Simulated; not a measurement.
# Co3B2Ce, r2SCAN: a self-consistent calculation at fixed positions

Program: an electronic-structure code (development build), plane waves with its own PAW datasets. The cell is strained, with displaced atoms. It was generated, and needn't be a real material.

## Input

Lengths are in Å, energies in eV and positions fractional. Keys for the starting density, mixing and convergence are left out.

```yaml
crystal:
  lattice:
    - [5.07728715, -0.01826034, -0.07598912]
    - [-2.55445747, 4.10852407, 0.04714997]
    - [-0.04561449, 0.00634599, 3.05115123]
  atoms:
    - { symbol: Co, position: [0.49828266, 0.00799501, 0.49853841] }
    - { symbol: Co, position: [0.49774082, 0.49771775, 0.50194691] }
    - { symbol: Co, position: [0.00085674, 0.50283808, 0.50755649] }
    - { symbol: B, position: [0.33386539, 0.66422225, 0.00164065] }
    - { symbol: B, position: [0.66335666, 0.32993128, 0.00199023] }
    - { symbol: Ce, position: [0.00212084, 0.00370901, 0.00366225] }
kpoints:
  mp_grid: { grid: [4, 5, 6], shift: [0.5, 0.5, 0.0] }
magnetization:
  spin_polarized: false
scf:
  occupations: { method: fermi_dirac, width: 0.0298 }
  lower_state_search: standard
hamiltonian:
  pseudopotentials: { kind: paw }
  xc: r2scan
basis:
  ecutwfc: 500
```

## Result

- Free energy: -22299.4451 eV per cell, -3716.5742 eV per atom (its zero depends on the PAW datasets)
- Energy extrapolated to zero smearing: -22299.4402 eV per cell
- Valence electrons: 69
- k-points at the start of the run: 60
- Spin: not polarised

Electrons near each atom are the smooth valence density's integral over a sphere (radii in Å: Co 1.39, B 1.15, Ce 1.40). The spheres may overlap, only waves up to 11 Å⁻¹ are summed, and the values aren't ionic charges.

| Atom | Electrons |
|---|---|
| Co 1 | 17.65 |
| Co 2 | 17.53 |
| Co 3 | 17.52 |
| B 4 | 3.09 |
| B 5 | 3.13 |
| Ce 6 | 9.54 |

Long-wave Fourier components of the smooth valence density, as its integral over the cell times exp(-iG·r), in electrons:

| h k l | d, Å | Re | Im |
|---|---|---|---|
| 1 -1 0 | 4.330 | -9.27 | -0.98 |
| 1 0 0 | 4.301 | -9.38 | -0.56 |
| 0 1 0 | 4.099 | -9.36 | -0.88 |
| 0 0 1 | 3.050 | -30.7 | 0.50 |
| 2 -1 0 | 2.538 | -6.42 | 0.56 |
| 1 -1 -1 | 2.527 | 13.6 | 1.25 |
| 1 0 -1 | 2.516 | 13.5 | -0.16 |
| 1 -1 1 | 2.462 | 13.2 | 0.51 |
| 1 0 1 | 2.461 | 13.2 | 0.75 |
| 0 1 1 | 2.452 | 13.2 | -0.40 |
| 0 1 -1 | 2.442 | 13.1 | 1.27 |
| 1 -2 0 | 2.414 | -6.54 | -0.71 |
| 1 1 0 | 2.399 | -6.64 | 0.97 |
| 2 -2 0 | 2.165 | 31.8 | 1.55 |

This state isn't known to be the ground state.
